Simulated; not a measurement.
# Sn2N2Sc5, a composed functional: a self-consistent calculation at fixed positions

Program: an electronic-structure code (development build), plane waves with its own PAW datasets. The cell is a crystal's, with a point defect. It was generated, and needn't be a real material.

## Input

Lengths are in Å, energies in eV and positions fractional. Keys for the starting density, mixing and convergence are left out.

```yaml
crystal:
  lattice:
    - [4.466212, 0.007842, -4.483331]
    - [-0.010889, 4.51071, -0.018731]
    - [4.412486, -0.02962, 4.429605]
  atoms:
    - { symbol: Sn, position: [0.99524, 0.016395, 0.00109] }
    - { symbol: Sn, position: [0.496276, 0.995457, 0.502671] }
    - { symbol: "N", position: [0.99455, 0.490341, 0.50027] }
    - { symbol: "N", position: [0.50585, 0.50198, 0.993745] }
    - { symbol: Sc, position: [0.746255, 0.516694, 0.752931] }
    - { symbol: Sc, position: [0.258505, 0.500766, 0.743516] }
    - { symbol: Sc, position: [0.743209, 0.495335, 0.255282] }
    - { symbol: Sc, position: [0.006361, 0.99391, 0.481367] }
    - { symbol: Sc, position: [0.494884, 0.988531, 0.000499] }
kpoints:
  mp_grid: { grid: [3, 4, 3], shift: [0.5, 0.5, 0.0] }
magnetization:
  spin_polarized: false
scf:
  occupations: { method: fermi_dirac }
  lower_state_search: "off"
hamiltonian:
  pseudopotentials: { kind: paw }
  xc: { exchange: rpw86, correlation: lyp }
basis:
  ecutwfc: 420
```

## Result

- Free energy: -23711.0112 eV per cell, -2634.5568 eV per atom (its zero depends on the PAW datasets)
- Energy extrapolated to zero smearing: -23710.9457 eV per cell
- Valence electrons: 93
- k-points at the start of the run: 18
- Spin: not polarised

Electrons near each atom are the smooth valence density's integral over a sphere (radii in Å: Sn 1.40, N 1.02, Sc 1.40). The spheres may overlap, only waves up to 11 Å⁻¹ are summed, and the values aren't ionic charges.

| Atom | Electrons |
|---|---|
| Sn 1 | 12.44 |
| Sn 2 | 12.46 |
| N 3 | 4.87 |
| N 4 | 4.90 |
| Sc 5 | 9.76 |
| Sc 6 | 9.65 |
| Sc 7 | 9.68 |
| Sc 8 | 9.62 |
| Sc 9 | 9.64 |

Long-wave Fourier components of the smooth valence density, as its integral over the cell times exp(-iG·r), in electrons:

| h k l | d, Å | Re | Im |
|---|---|---|---|
| 1 0 0 | 6.328 | -1.13 | 9.13 |
| 0 0 1 | 6.252 | -0.45 | 8.53 |
| 0 1 0 | 4.511 | 4.49 | 0.57 |
| 1 0 -1 | 4.456 | -11.6 | 2.52 |
| 1 0 1 | 4.439 | 4.51 | -0.79 |
| 1 1 0 | 3.677 | 0.39 | -9.87 |
| 0 1 -1 | 3.674 | 1.42 | 7.54 |
| 1 -1 0 | 3.669 | 1.30 | -6.20 |
| 0 1 1 | 3.642 | -0.61 | -8.86 |
| 1 1 -1 | 3.183 | 17.9 | 0.59 |
| 1 -1 1 | 3.172 | 4.72 | 1.80 |
| 2 0 0 | 3.164 | 17.9 | 0.63 |
| 1 -1 -1 | 3.157 | 17.9 | 1.25 |
| 1 1 1 | 3.156 | 4.82 | -2.29 |

This state isn't known to be the ground state.
